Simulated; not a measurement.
# CrN, r2SCAN0: a self-consistent calculation at fixed positions

Program: an electronic-structure code (development build), plane waves with its own PAW datasets. The cell is strained, with displaced atoms. It was generated, and needn't be a real material.

## Input

Lengths are in Å, energies in eV and positions fractional. Keys for the starting density, mixing and convergence are left out.

```yaml
crystal:
  lattice:
    - [-0.016815, 2.121482, 2.102958]
    - [2.091212, -0.008971, 2.095113]
    - [2.086569, 2.108995, -0.004328]
  atoms:
    - { symbol: Cr, position: [0.052036, 0.003152, 0.980127], spin: 3.0 }
    - { symbol: "N", position: [0.554901, 0.51771, 0.435038] }
kpoints:
  mp_grid: { grid: [7, 7, 7], shift: [0, 0, 0] }
magnetization:
  spin_polarized: true
scf:
  occupations: { method: fermi_dirac }
hamiltonian:
  pseudopotentials: { kind: paw }
  xc: r2scan0
basis:
  ecutwfc: 500
```

## Result

- Free energy: -3767.3596 eV per cell, -1883.6798 eV per atom (its zero depends on the PAW datasets)
- Energy extrapolated to zero smearing: -3767.3596 eV per cell
- Valence electrons: 19
- k-points at the start of the run: 172
- Spin: collinear
- Total spin moment of the cell: about 3.0 μB

Electrons near each atom are the smooth valence density's integral over a sphere (radii in Å: Cr 1.40, N 1.02). The spheres may overlap, only waves up to 11 Å⁻¹ are summed, and the values aren't ionic charges. The spin moments are the program's own, from other spheres that don't overlap.

| Atom | Electrons | Spin moment, μB |
|---|---|---|
| Cr 1 | 13.79 | 2.52 |
| N 2 | 5.08 | 0.03 |

Long-wave Fourier components of the smooth valence density, as its integral over the cell times exp(-iG·r), in electrons:

| h k l | d, Å | Re | Im |
|---|---|---|---|
| 1 0 0 | 2.446 | 4.91 | -1.61 |
| 0 1 0 | 2.434 | 5.16 | 0.17 |
| 0 0 1 | 2.427 | 5.32 | -0.16 |
| 1 1 1 | 2.420 | 4.94 | -1.63 |
| 1 0 1 | 2.120 | 9.21 | -1.26 |
| 1 1 0 | 2.101 | 8.60 | -3.38 |
| 0 1 1 | 2.097 | 9.09 | 1.40 |
| 1 -1 0 | 1.498 | 5.27 | -1.59 |
| 2 1 1 | 1.494 | 4.74 | -2.71 |
| 0 1 -1 | 1.491 | 5.27 | -1.15 |
| 1 0 -1 | 1.489 | 4.71 | -2.62 |
| 1 1 2 | 1.483 | 5.30 | -0.07 |
| 1 2 1 | 1.480 | 5.23 | -1.20 |
| 2 0 1 | 1.281 | 2.33 | -1.49 |

This state isn't known to be the ground state. A hybrid can settle in a wrong state on a partly filled d or f shell, so these values are doubtful.
